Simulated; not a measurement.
# AuC2N2Se2, r2SCAN: a self-consistent calculation at fixed positions

Program: an electronic-structure code (development build), plane waves with its own PAW datasets. The cell is a known structure type with other elements put in, at an estimated volume, with no exact symmetry. It was generated, and needn't be a real material.

## Input

Lengths are in Å, energies in eV and positions fractional. Keys for the starting density, mixing and convergence are left out.

```yaml
crystal:
  lattice:
    - [4.12241021, -0.04771978, -0.04708549]
    - [1.68485099, 5.49962029, -0.05117249]
    - [0.46380076, 1.13384333, 6.32711963]
  atoms:
    - { symbol: Au, position: [0.002685, 0.01137, 0.014298] }
    - { symbol: C, position: [0.212397, 0.528849, 0.776665] }
    - { symbol: C, position: [0.751937, 0.481729, 0.216205] }
    - { symbol: "N", position: [0.93737, 0.275076, 0.138951] }
    - { symbol: "N", position: [0.147867, 0.720047, 0.858819] }
    - { symbol: Se, position: [0.328611, 0.232801, 0.723045] }
    - { symbol: Se, position: [0.653148, 0.819771, 0.278661] }
kpoints:
  mp_grid: { grid: [5, 4, 3], shift: [0.0, 0.5, 0.5] }
magnetization:
  spin_polarized: false
scf:
  occupations: { method: fermi_dirac }
  lower_state_search: "off"
hamiltonian:
  pseudopotentials: { kind: paw }
  xc: r2scan
basis:
  ecutwfc: 500
```

## Result

- Free energy: -25385.9520 eV per cell, -3626.5646 eV per atom (its zero depends on the PAW datasets)
- Energy extrapolated to zero smearing: -25385.8989 eV per cell
- Valence electrons: 69
- k-points at the start of the run: 30
- Spin: not polarised

Electrons near each atom are the smooth valence density's integral over a sphere (radii in Å: Au 1.40, C 1.06, N 1.02, Se 1.40). The spheres may overlap, only waves up to 11 Å⁻¹ are summed, and the values aren't ionic charges.

| Atom | Electrons |
|---|---|
| Au 1 | 18.40 |
| C 2 | 4.49 |
| C 3 | 3.84 |
| N 4 | 5.18 |
| N 5 | 5.19 |
| Se 6 | 15.38 |
| Se 7 | 15.02 |

Long-wave Fourier components of the smooth valence density, as its integral over the cell times exp(-iG·r), in electrons:

| h k l | d, Å | Re | Im |
|---|---|---|---|
| 0 0 1 | 6.338 | 18.8 | -1.38 |
| 0 1 0 | 5.437 | 15.4 | -2.19 |
| 0 1 1 | 4.528 | 29.1 | -6.59 |
| 1 0 0 | 3.956 | 7.73 | -2.63 |
| 0 1 -1 | 3.817 | -5.65 | 4.25 |
| 1 1 0 | 3.726 | -6.13 | 0.48 |
| 1 1 1 | 3.403 | 2.69 | -1.77 |
| 1 0 1 | 3.368 | 45.5 | -1.42 |
| 1 0 -1 | 3.343 | -9.01 | -0.61 |
| 0 0 2 | 3.169 | -14.6 | -2.14 |
| 1 1 -1 | 3.050 | 32.1 | -2.35 |
| 0 1 2 | 2.968 | -3.55 | -0.91 |
| 1 -1 0 | 2.846 | 19.4 | 4.93 |
| 0 2 0 | 2.719 | -8.14 | 3.73 |

This state isn't known to be the ground state.
